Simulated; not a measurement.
# Ba2Au2Sb2, a composed functional: a self-consistent calculation at fixed positions

Program: an electronic-structure code (development build), plane waves with its own PAW datasets. The cell is disordered. It was generated, and needn't be a real material.

## Input

Lengths are in Å, energies in eV and positions fractional. Keys for the starting density, mixing and convergence are left out.

```yaml
crystal:
  lattice:
    - [6.180609, -1.528058, -1.202242]
    - [0.104544, 5.71504, -0.07759]
    - [0.451816, 0.070346, 5.328767]
  atoms:
    - { symbol: Ba, position: [0.754582, 0.63896, 0.1762] }
    - { symbol: Ba, position: [0.969173, 0.293837, 0.708976] }
    - { symbol: Au, position: [0.523855, 0.077974, 0.020976] }
    - { symbol: Au, position: [0.485932, 0.394722, 0.634721] }
    - { symbol: Sb, position: [0.242802, 0.546305, 0.227453] }
    - { symbol: Sb, position: [0.209616, 0.01594, 0.345489] }
kpoints:
  mp_grid: { grid: [3, 3, 4], shift: [0.0, 0.0, 0.0] }
magnetization:
  spin_polarized: false
scf:
  occupations: { method: cold, width: 0.0591 }
  lower_state_search: "off"
hamiltonian:
  pseudopotentials: { kind: paw }
  xc: { exchange: rpbe, correlation: lda }
basis:
  ecutwfc: 420
```

## Result

- Free energy: -51664.1288 eV per cell, -8610.6881 eV per atom (its zero depends on the PAW datasets)
- Energy extrapolated to zero smearing: -51664.1286 eV per cell
- Valence electrons: 88
- k-points at the start of the run: 19
- Spin: not polarised

Electrons near each atom are the smooth valence density's integral over a sphere (radii in Å: Ba 1.40, Au 1.40, Sb 1.40). The spheres may overlap, only waves up to 11 Å⁻¹ are summed, and the values aren't ionic charges.

| Atom | Electrons |
|---|---|
| Ba 1 | 7.47 |
| Ba 2 | 7.44 |
| Au 3 | 17.86 |
| Au 4 | 17.91 |
| Sb 5 | 13.29 |
| Sb 6 | 13.25 |

Long-wave Fourier components of the smooth valence density, as the integral over the cell of the density times exp(-iG·r), in electrons:

| h k l | d, Å | Re | Im |
|---|---|---|---|
| 1 0 0 | 6.288 | -22.3 | -15.8 |
| 0 1 0 | 5.580 | -4.41 | -16.8 |
| 0 0 1 | 5.316 | 1.45 | -12.2 |
| 1 -1 0 | 4.712 | 0.39 | -12.1 |
| 1 0 -1 | 4.299 | 7.31 | 17.0 |
| 0 1 -1 | 3.893 | -4.78 | 10.2 |
| 1 0 1 | 3.857 | -21.5 | 2.31 |
| 0 1 1 | 3.806 | 26.7 | -3.98 |
| 1 1 0 | 3.786 | -0.85 | 9.64 |
| 1 -1 -1 | 3.642 | -20.6 | -0.65 |
| 1 -1 1 | 3.421 | -19.8 | 10.3 |
| 1 1 -1 | 3.210 | -15.4 | 1.15 |
| 2 0 0 | 3.144 | 6.35 | -5.58 |
| 2 -1 0 | 3.035 | 2.44 | 11.2 |

This state isn't known to be the ground state.
